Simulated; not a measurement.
# Al2HgSe4, BLYP: a self-consistent calculation at fixed positions

Program: an electronic-structure code (development build), plane waves with its own PAW datasets. The cell is a known structure type with other elements put in, then strained and with its atoms displaced. It was generated, and needn't be a real material.

## Input

Lengths are in Å, energies in eV and positions fractional. Keys for the starting density, mixing and convergence are left out.

```yaml
crystal:
  lattice:
    - [-0.019601, 5.718015, 0.011907]
    - [5.720307, -0.019601, 0.011423]
    - [2.839675, 2.838076, -5.337344]
  atoms:
    - { symbol: Al, position: [0.484562, 0.482897, 0.016718] }
    - { symbol: Hg, position: [0.026736, 0.011405, 0.976341] }
    - { symbol: Al, position: [0.770786, 0.236697, 0.491083] }
    - { symbol: Se, position: [0.393636, 0.402389, 0.735182] }
    - { symbol: Se, position: [0.5859, 0.121957, 0.269144] }
    - { symbol: Se, position: [0.871021, 0.84703, 0.731075] }
    - { symbol: Se, position: [0.133314, 0.589328, 0.292962] }
kpoints:
  mp_grid: { grid: [4, 4, 4], shift: [0.0, 0.0, 0.0] }
magnetization:
  spin_polarized: false
scf:
  occupations: { method: fermi_dirac }
  lower_state_search: "off"
hamiltonian:
  pseudopotentials: { kind: paw }
  xc: blyp
basis:
  ecutwfc: 420
```

## Result

- Free energy: -36847.7125 eV per cell, -5263.9589 eV per atom (its zero depends on the PAW datasets)
- Energy extrapolated to zero smearing: -36847.7125 eV per cell
- Valence electrons: 90
- k-points at the start of the run: 36
- Spin: not polarised

Electrons near each atom are the smooth valence density's integral over a sphere (radii in Å: Al 1.40, Hg 1.40, Se 1.40). The spheres may overlap, only waves up to 11 Å⁻¹ are summed, and the values aren't ionic charges.

| Atom | Electrons |
|---|---|
| Al 1 | 2.39 |
| Hg 2 | 18.66 |
| Al 3 | 2.22 |
| Se 4 | 15.22 |
| Se 5 | 15.20 |
| Se 6 | 15.18 |
| Se 7 | 15.19 |

Long-wave Fourier components of the smooth valence density, as its integral over the cell times exp(-iG·r), in electrons:

| h k l | d, Å | Re | Im |
|---|---|---|---|
| 0 0 1 | 5.349 | 8.37 | 2.68 |
| 0 1 0 | 5.053 | 10.0 | -1.76 |
| 1 0 0 | 5.052 | 11.1 | -3.11 |
| 0 1 1 | 5.036 | 11.0 | -0.61 |
| 1 0 1 | 5.034 | 9.51 | 1.20 |
| 1 -1 0 | 4.058 | 15.7 | -1.83 |
| 1 1 1 | 4.030 | 15.7 | -2.20 |
| 1 -1 -1 | 3.233 | 14.4 | -48.1 |
| 1 -1 1 | 3.233 | 17.9 | 44.5 |
| 1 1 0 | 3.228 | 10.1 | 41.5 |
| 1 1 2 | 3.210 | 14.3 | -43.0 |
| 0 1 -1 | 3.032 | 18.0 | -2.06 |
| 1 0 -1 | 3.031 | 13.9 | -4.40 |
| 0 1 2 | 3.021 | 14.7 | -0.39 |

This state isn't known to be the ground state.
